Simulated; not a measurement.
# Al4O8H4, a composed functional: a self-consistent calculation at fixed positions

Program: an electronic-structure code (development build), plane waves with its own PAW datasets. The cell is strained, with displaced atoms. It was generated, and needn't be a real material.

## Input

Lengths are in Å, energies in eV and positions fractional. Keys for the starting density, mixing and convergence are left out.

```yaml
crystal:
  lattice:
    - [4.39161, 0.023612, -0.020373]
    - [0.050689, 9.358559, 0.027896]
    - [-0.013196, 0.008416, 2.832848]
  atoms:
    - { symbol: Al, position: [0.049844, 0.850429, 0.254946] }
    - { symbol: Al, position: [0.965382, 0.140649, 0.742435] }
    - { symbol: Al, position: [0.530733, 0.649675, 0.740869] }
    - { symbol: Al, position: [0.467149, 0.357128, 0.251939] }
    - { symbol: O, position: [0.699286, 0.19576, 0.24514] }
    - { symbol: O, position: [0.288067, 0.804523, 0.784865] }
    - { symbol: O, position: [0.200378, 0.303762, 0.729768] }
    - { symbol: O, position: [0.788327, 0.690927, 0.254983] }
    - { symbol: O, position: [0.195902, 0.053016, 0.226792] }
    - { symbol: O, position: [0.803137, 0.943319, 0.747421] }
    - { symbol: O, position: [0.7027, 0.446125, 0.736477] }
    - { symbol: O, position: [0.309099, 0.555193, 0.26092] }
    - { symbol: H, position: [0.408549, 0.101274, 0.235078] }
    - { symbol: H, position: [0.58775, 0.903104, 0.754857] }
    - { symbol: H, position: [0.905191, 0.393683, 0.744248] }
    - { symbol: H, position: [0.090462, 0.598721, 0.223212] }
kpoints:
  mp_grid: { grid: [4, 2, 6], shift: [0.0, 0.0, 0.5] }
magnetization:
  spin_polarized: false
scf:
  occupations: { method: gaussian, width: 0.2596 }
  lower_state_search: "off"
hamiltonian:
  pseudopotentials: { kind: paw }
  xc: { exchange: { b88: 0.31, rpbe: 0.69 }, correlation: lyp }
basis:
  ecutwfc: 420
```

## Result

- Free energy: -6801.4791 eV per cell, -425.0924 eV per atom (its zero depends on the PAW datasets)
- Energy extrapolated to zero smearing: -6801.4791 eV per cell
- Valence electrons: 64
- k-points at the start of the run: 24
- Spin: not polarised

Electrons near each atom are the smooth valence density's integral over a sphere (radii in Å: Al 1.40, O 0.95, H 0.66). The spheres may overlap, only waves up to 11 Å⁻¹ are summed, and the values aren't ionic charges.

| Atom | Electrons |
|---|---|
| Al 1 | 3.95 |
| Al 2 | 3.81 |
| Al 3 | 4.03 |
| Al 4 | 3.83 |
| O 5 | 5.91 |
| O 6 | 5.98 |
| O 7 | 5.90 |
| O 8 | 5.92 |
| O 9 | 6.00 |
| O 10 | 5.99 |
| O 11 | 6.01 |
| O 12 | 6.00 |
| H 13 | 0.92 |
| H 14 | 0.95 |
| H 15 | 0.99 |
| H 16 | 0.91 |

Long-wave Fourier components of the smooth valence density, as its integral over the cell times exp(-iG·r), in electrons:

| h k l | d, Å | Re | Im |
|---|---|---|---|
| 0 1 0 | 9.358 | -0.12 | 0.16 |
| 0 2 0 | 4.679 | -0.59 | -0.14 |
| 1 0 0 | 4.391 | -0.04 | 0.05 |
| 1 1 0 | 3.992 | 5.31 | -0.54 |
| 1 -1 0 | 3.959 | 5.02 | -0.35 |
| 1 2 0 | 3.219 | -0.12 | 0.85 |
| 1 -2 0 | 3.185 | 0.25 | -0.38 |
| 0 3 0 | 3.119 | 0.20 | 0.54 |
| 0 0 1 | 2.833 | 0.36 | -0.08 |
| 0 1 1 | 2.716 | 1.76 | 1.14 |
| 0 1 -1 | 2.707 | 1.72 | 0.84 |
| 1 3 0 | 2.556 | 6.02 | -0.10 |
| 1 -3 0 | 2.530 | 6.52 | 0.23 |
| 0 2 1 | 2.430 | -21.1 | -0.42 |

This state isn't known to be the ground state.
